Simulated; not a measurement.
# F6MnMg, r2SCAN: a self-consistent calculation at fixed positions

Program: an electronic-structure code (development build), plane waves with its own PAW datasets. The cell is a known structure type with other elements put in, at an estimated volume. It was generated, and needn't be a real material.

## Input

Lengths are in Å, energies in eV and positions fractional. Keys for the starting density, mixing and convergence are left out.

```yaml
crystal:
  lattice:
    - [5.00759989, 0.0, 0.0]
    - [-2.50379994, 4.33671027, 0.0]
    - [0.0, -2.89113715, 4.64335756]
  atoms:
    - { symbol: F, position: [0.2385, 0.857, 0.7855] }
    - { symbol: F, position: [0.9285, 0.167, 0.7855] }
    - { symbol: F, position: [0.6185, 0.547, 0.7855] }
    - { symbol: F, position: [0.7615, 0.143, 0.2145] }
    - { symbol: F, position: [0.0715, 0.833, 0.2145] }
    - { symbol: F, position: [0.3815, 0.453, 0.2145] }
    - { symbol: Mn, position: [0.0, 0.0, 0.0] }
    - { symbol: Mg, position: [0.5, 0.0, 0.5] }
kpoints:
  mp_grid: { grid: [4, 5, 4], shift: [0.5, 0.5, 0.5] }
magnetization:
  spin_polarized: false
scf:
  occupations: { method: fermi_dirac }
  lower_state_search: "off"
hamiltonian:
  pseudopotentials: { kind: paw }
  xc: r2scan
basis:
  ecutwfc: 500
```

## Result

- Free energy: -10692.9476 eV per cell, -1336.6185 eV per atom (its zero depends on the PAW datasets)
- Energy extrapolated to zero smearing: -10692.7530 eV per cell
- Valence electrons: 67
- k-points at the start of the run: 40
- Spin: not polarised

Electrons near each atom are the smooth valence density's integral over a sphere (radii in Å: F 0.96, Mn 1.40, Mg 1.40). The spheres may overlap, only waves up to 11 Å⁻¹ are summed, and the values aren't ionic charges.

| Atom | Electrons |
|---|---|
| F 1 | 6.72 |
| F 2 | 6.72 |
| F 3 | 6.72 |
| F 4 | 6.72 |
| F 5 | 6.72 |
| F 6 | 6.72 |
| Mn 7 | 16.02 |
| Mg 8 | 8.83 |

Long-wave Fourier components of the smooth valence density, as its integral over the cell times exp(-iG·r), in electrons:

| h k l | d, Å | Re | Im |
|---|---|---|---|
| 0 0 1 | 4.643 | 12.6 | 0.00 |
| 0 1 -1 | 4.141 | 6.86 | 0.00 |
| 1 0 0 | 4.141 | 6.86 | 0.00 |
| 1 -1 0 | 4.141 | 6.86 | 0.00 |
| 0 1 0 | 3.681 | 20.6 | 0.00 |
| 1 0 -1 | 3.681 | 20.6 | 0.00 |
| 1 -1 1 | 3.681 | 20.6 | 0.00 |
| 0 1 -2 | 2.715 | 15.6 | 0.00 |
| 1 0 1 | 2.715 | 15.6 | 0.00 |
| 1 -1 -1 | 2.715 | 15.6 | 0.00 |
| 1 -2 1 | 2.504 | 1.21 | 0.00 |
| 1 1 -1 | 2.504 | 1.21 | 0.00 |
| 2 -1 0 | 2.504 | 1.21 | 0.00 |
| 0 1 1 | 2.344 | 0.68 | 0.00 |

This state isn't known to be the ground state.
